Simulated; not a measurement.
# F6Cs2Pt, r2SCAN: a self-consistent calculation at fixed positions

Program: an electronic-structure code (development build), plane waves with its own PAW datasets. The cell is a known structure type with other elements put in, at an estimated volume. It was generated, and needn't be a real material.

## Input

Lengths are in Å, energies in eV and positions fractional. Keys for the starting density, mixing and convergence are left out.

```yaml
crystal:
  lattice:
    - [-3.120514, 3.120514, 4.410071]
    - [3.120514, -3.120514, 4.410071]
    - [3.120514, 3.120514, -4.410071]
  atoms:
    - { symbol: F, position: [0.199, 0.199, 0.0] }
    - { symbol: F, position: [0.801, 0.801, 0.0] }
    - { symbol: F, position: [0.197, 0.197, 0.394] }
    - { symbol: F, position: [0.197, 0.803, 0.0] }
    - { symbol: F, position: [0.803, 0.803, 0.606] }
    - { symbol: F, position: [0.803, 0.197, 0.0] }
    - { symbol: Cs, position: [0.75, 0.25, 0.5] }
    - { symbol: Cs, position: [0.25, 0.75, 0.5] }
    - { symbol: Pt, position: [0.0, 0.0, 0.0] }
kpoints:
  mp_grid: { grid: [4, 4, 4], shift: [0.0, 0.0, 0.0] }
magnetization:
  spin_polarized: false
scf:
  occupations: { method: fermi_dirac }
  lower_state_search: "off"
hamiltonian:
  pseudopotentials: { kind: paw }
  xc: r2scan
basis:
  ecutwfc: 500
```

## Result

- Free energy: -28767.0516 eV per cell, -3196.3391 eV per atom (its zero depends on the PAW datasets)
- Energy extrapolated to zero smearing: -28767.0516 eV per cell
- Valence electrons: 78
- k-points at the start of the run: 13
- Spin: not polarised

Electrons near each atom are the smooth valence density's integral over a sphere (radii in Å: F 0.96, Cs 1.40, Pt 1.40). The spheres may overlap, only waves up to 11 Å⁻¹ are summed, and the values aren't ionic charges.

| Atom | Electrons |
|---|---|
| F 1 | 6.91 |
| F 2 | 6.91 |
| F 3 | 6.93 |
| F 4 | 6.93 |
| F 5 | 6.93 |
| F 6 | 6.93 |
| Cs 7 | 6.69 |
| Cs 8 | 6.69 |
| Pt 9 | 20.39 |

Long-wave Fourier components of the smooth valence density, as the integral over the cell of the density times exp(-iG·r), in electrons:

| h k l | d, Å | Re | Im |
|---|---|---|---|
| 0 1 0 | 5.095 | 27.1 | 0.00 |
| 0 1 -1 | 5.095 | 27.1 | 0.00 |
| 1 0 0 | 5.095 | 27.1 | 0.00 |
| 1 0 -1 | 5.095 | 27.1 | 0.00 |
| 0 0 1 | 4.413 | 18.6 | 0.00 |
| 1 -1 0 | 4.413 | 18.6 | 0.00 |
| 1 1 -1 | 4.410 | 18.5 | 0.00 |
| 1 -1 1 | 3.120 | 11.0 | 0.00 |
| 1 -1 -1 | 3.120 | 11.0 | 0.00 |
| 0 2 -1 | 3.119 | 10.8 | 0.00 |
| 1 1 0 | 3.119 | 10.8 | 0.00 |
| 1 1 -2 | 3.119 | 10.8 | 0.00 |
| 2 0 -1 | 3.119 | 10.8 | 0.00 |
| 0 1 1 | 2.661 | 7.41 | 0.00 |

This state isn't known to be the ground state.
